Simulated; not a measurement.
# CdLi2, PBE0: a self-consistent calculation at fixed positions

Program: an electronic-structure code (development build), plane waves with its own PAW datasets. The cell is a known structure type with other elements put in, then strained and with its atoms displaced. It was generated, and needn't be a real material.

## Input

Lengths are in Å, energies in eV and positions fractional. Keys for the starting density, mixing and convergence are left out.

```yaml
crystal:
  lattice:
    - [0.000941, 3.424244, -0.001992]
    - [3.425074, 0.000941, -0.000282]
    - [1.713509, 1.716137, -6.095235]
  atoms:
    - { symbol: Cd, position: [0.042656, 0.938109, 0.992344] }
    - { symbol: Li, position: [0.384881, 0.365383, 0.249863] }
    - { symbol: Li, position: [0.608315, 0.650164, 0.730095] }
kpoints:
  mp_grid: { grid: [4, 4, 2], shift: [0, 0, 0] }
magnetization:
  spin_polarized: false
scf:
  occupations: { method: fermi_dirac, width: 0.0653 }
hamiltonian:
  pseudopotentials: { kind: paw }
  xc: pbe0
basis:
  ecutwfc: 420
```

## Result

The hybrid ran on the mesh above. Its free energy and density were then corrected to a 6×6×3 mesh, by adding the change that a PBE run showed between the two meshes.

- Free energy: -8667.2007 eV per cell, -2889.0669 eV per atom (its zero depends on the PAW datasets)
- Valence electrons: 26
- k-points at the start of the run: 20
- Spin: not polarised

Electrons near each atom are the smooth valence density's integral over a sphere (radii in Å: Cd 1.40, Li 1.40). The spheres may overlap, only waves up to 11 Å⁻¹ are summed, and the values aren't ionic charges.

| Atom | Electrons |
|---|---|
| Cd 1 | 18.72 |
| Li 2 | 2.52 |
| Li 3 | 2.53 |

Long-wave Fourier components of the smooth valence density, as its integral over the cell times exp(-iG·r), in electrons:

| h k l | d, Å | Re | Im |
|---|---|---|---|
| 0 0 1 | 6.094 | 17.7 | 0.85 |
| 1 0 1 | 3.298 | 11.6 | -3.33 |
| 0 1 1 | 3.297 | 10.1 | 6.02 |
| 0 1 0 | 3.297 | 10.8 | 5.54 |
| 1 0 0 | 3.296 | 10.8 | -3.86 |
| 0 0 2 | 3.047 | 9.95 | 0.86 |
| 1 0 2 | 2.620 | 14.7 | -1.68 |
| 0 1 2 | 2.619 | 13.1 | 5.85 |
| 0 1 -1 | 2.618 | 14.1 | 3.77 |
| 1 0 -1 | 2.617 | 13.8 | -3.88 |
| 1 1 1 | 2.422 | 14.4 | 2.02 |
| 1 -1 0 | 2.421 | 12.1 | -6.68 |
| 1 1 2 | 2.252 | 9.99 | 2.24 |
| 1 -1 1 | 2.250 | 7.84 | -6.14 |

This state isn't known to be the ground state.
